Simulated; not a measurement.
# SeNd, PBE with spin-orbit coupling: a self-consistent calculation at fixed positions

Program: an electronic-structure code (development build), plane waves with its own PAW datasets. The cell matches entry 1539309 of the Crystallography Open Database, at 1.006 times its volume per atom.

## Input

Lengths are in Å, energies in eV and positions fractional. Keys for the starting density, mixing and convergence are left out.

```yaml
crystal:
  lattice:
    - [0.0, 2.9613952, 2.9613952]
    - [2.9613952, 0.0, 2.9613952]
    - [2.9613952, 2.9613952, 0.0]
  atoms:
    - { symbol: Se, position: [0.5, 0.5, 0.5] }
    - { symbol: Nd, position: [0.0, 0.0, 0.0], spin: 3, spin_axis: [0.65551, -0.52779, 0.54013] }
kpoints:
  mp_grid: { grid: [5, 5, 5], shift: [0.0, 0.0, 0.0] }
magnetization:
  noncollinear: true
  spin_orbit: true
scf:
  occupations: { method: fermi_dirac }
hamiltonian:
  pseudopotentials: { kind: paw_fr }
  xc: pbe
basis:
  ecutwfc: 420
```

## Result

- Free energy: -12811.4005 eV per cell, -6405.7002 eV per atom (its zero depends on the PAW datasets)
- Energy extrapolated to zero smearing: -12811.3339 eV per cell
- Valence electrons: 30
- k-points at the start of the run: 63
- Spin: spinor wavefunctions
- Total spin moment of the cell: about (2.4, -1.8, 1.9) μB

Electrons near each atom are the smooth valence density's integral over a sphere (radii in Å: Se 1.40, Nd 1.40). The spheres may overlap, only waves up to 11 Å⁻¹ are summed, and the values aren't ionic charges. The spin moments are the program's own, under a smooth weight round each atom that overlaps its neighbours', so an atom can show some of a neighbour's spin and they needn't add up to the total.

| Atom | Electrons | Spin moment (x, y, z), μB |
|---|---|---|
| Se 1 | 15.25 | -0.01, 0.01, -0.01 |
| Nd 2 | 11.58 | 2.08, -1.56, 1.69 |

Long-wave Fourier components of the smooth valence density, as its integral over the cell times exp(-iG·r), in electrons:

| h k l | d, Å | Re | Im |
|---|---|---|---|
| 0 1 0 | 3.420 | -4.16 | 0.00 |
| 1 0 0 | 3.420 | -4.16 | 0.00 |
| 0 0 1 | 3.420 | -4.16 | 0.00 |
| 1 1 1 | 3.420 | -4.16 | 0.00 |
| 0 1 1 | 2.961 | 17.4 | 0.00 |
| 1 0 1 | 2.961 | 17.4 | 0.00 |
| 1 1 0 | 2.961 | 17.4 | 0.00 |
| 1 -1 0 | 2.094 | 11.7 | 0.00 |
| 0 1 -1 | 2.094 | 11.7 | 0.00 |
| 1 0 -1 | 2.094 | 11.8 | 0.00 |
| 1 1 2 | 2.094 | 11.8 | 0.00 |
| 1 2 1 | 2.094 | 11.7 | 0.00 |
| 2 1 1 | 2.094 | 11.8 | 0.00 |
| 1 -1 1 | 1.786 | -4.50 | 0.00 |

A later search on this cell and these settings reached a state 1.6 meV per atom lower, so the state above isn't the ground state. An open f shell has many self-consistent states, and a run often ends in a higher one.
